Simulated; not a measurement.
# Au4Tl2Na2, HSE06: a self-consistent calculation at fixed positions

Program: an electronic-structure code (development build), plane waves with its own PAW datasets. The cell is a known structure type with other elements put in, at an estimated volume. It was generated, and needn't be a real material.

## Input

Lengths are in Å, energies in eV and positions fractional. Keys for the starting density, mixing and convergence are left out.

```yaml
crystal:
  lattice:
    - [1.725702, 2.988999, 0.0]
    - [-1.725702, 2.988999, 0.0]
    - [0.0, 0.0, 15.257268]
  atoms:
    - { symbol: Au, position: [0.3333, 0.3334, 0.141] }
    - { symbol: Au, position: [0.6666, 0.6667, 0.641] }
    - { symbol: Au, position: [0.3333, 0.3334, 0.359] }
    - { symbol: Au, position: [0.6667, 0.6667, 0.859] }
    - { symbol: Tl, position: [0.0, 0.0, 0.25] }
    - { symbol: Tl, position: [0.0, 0.0, 0.75] }
    - { symbol: Na, position: [0.0, 0.0, 0.0] }
    - { symbol: Na, position: [0.0, 0.0, 0.5] }
kpoints:
  mp_grid: { grid: [4, 4, 1], shift: [0, 0, 0] }
magnetization:
  spin_polarized: false
scf:
  occupations: { method: gaussian, width: 0.0226 }
hamiltonian:
  pseudopotentials: { kind: paw }
  xc: hse06
basis:
  ecutwfc: 420
```

## Result

The hybrid ran on the mesh above. Its free energy and density were then corrected to a 6×6×2 mesh, by adding the change that a PBE run showed between the two meshes.

- Free energy: -78474.1214 eV per cell, -9809.2652 eV per atom (its zero depends on the PAW datasets)
- Valence electrons: 120
- k-points at the start of the run: 7
- Spin: not polarised

Electrons near each atom are the smooth valence density's integral over a sphere (radii in Å: Au 1.40, Tl 1.40, Na 1.40). The spheres may overlap, only waves up to 11 Å⁻¹ are summed, and the values aren't ionic charges.

| Atom | Electrons |
|---|---|
| Au 1 | 18.03 |
| Au 2 | 18.03 |
| Au 3 | 18.03 |
| Au 4 | 18.03 |
| Tl 5 | 11.77 |
| Tl 6 | 11.77 |
| Na 7 | 8.42 |
| Na 8 | 8.42 |

Long-wave Fourier components of the smooth valence density, as its integral over the cell times exp(-iG·r), in electrons:

| h k l | d, Å | Re | Im |
|---|---|---|---|
| 0 0 2 | 7.629 | -20.3 | 0.00 |
| 0 0 4 | 3.814 | -20.0 | 0.00 |
| 0 1 0 | 2.989 | 3.66 | 0.01 |
| 1 0 0 | 2.989 | 3.68 | 0.00 |
| 1 1 0 | 2.989 | 3.68 | 0.00 |
| 0 1 1 | 2.933 | -30.8 | 0.01 |
| 0 1 -1 | 2.933 | 30.8 | -0.01 |
| 1 0 1 | 2.933 | -30.8 | 0.00 |
| 1 0 -1 | 2.933 | 30.8 | 0.01 |
| 1 1 1 | 2.933 | 30.8 | 0.00 |
| 1 1 -1 | 2.933 | -30.8 | 0.01 |
| 0 1 2 | 2.783 | 4.61 | 0.00 |
| 0 1 -2 | 2.783 | 4.61 | 0.00 |
| 1 0 2 | 2.783 | 4.61 | 0.01 |

This state isn't known to be the ground state.
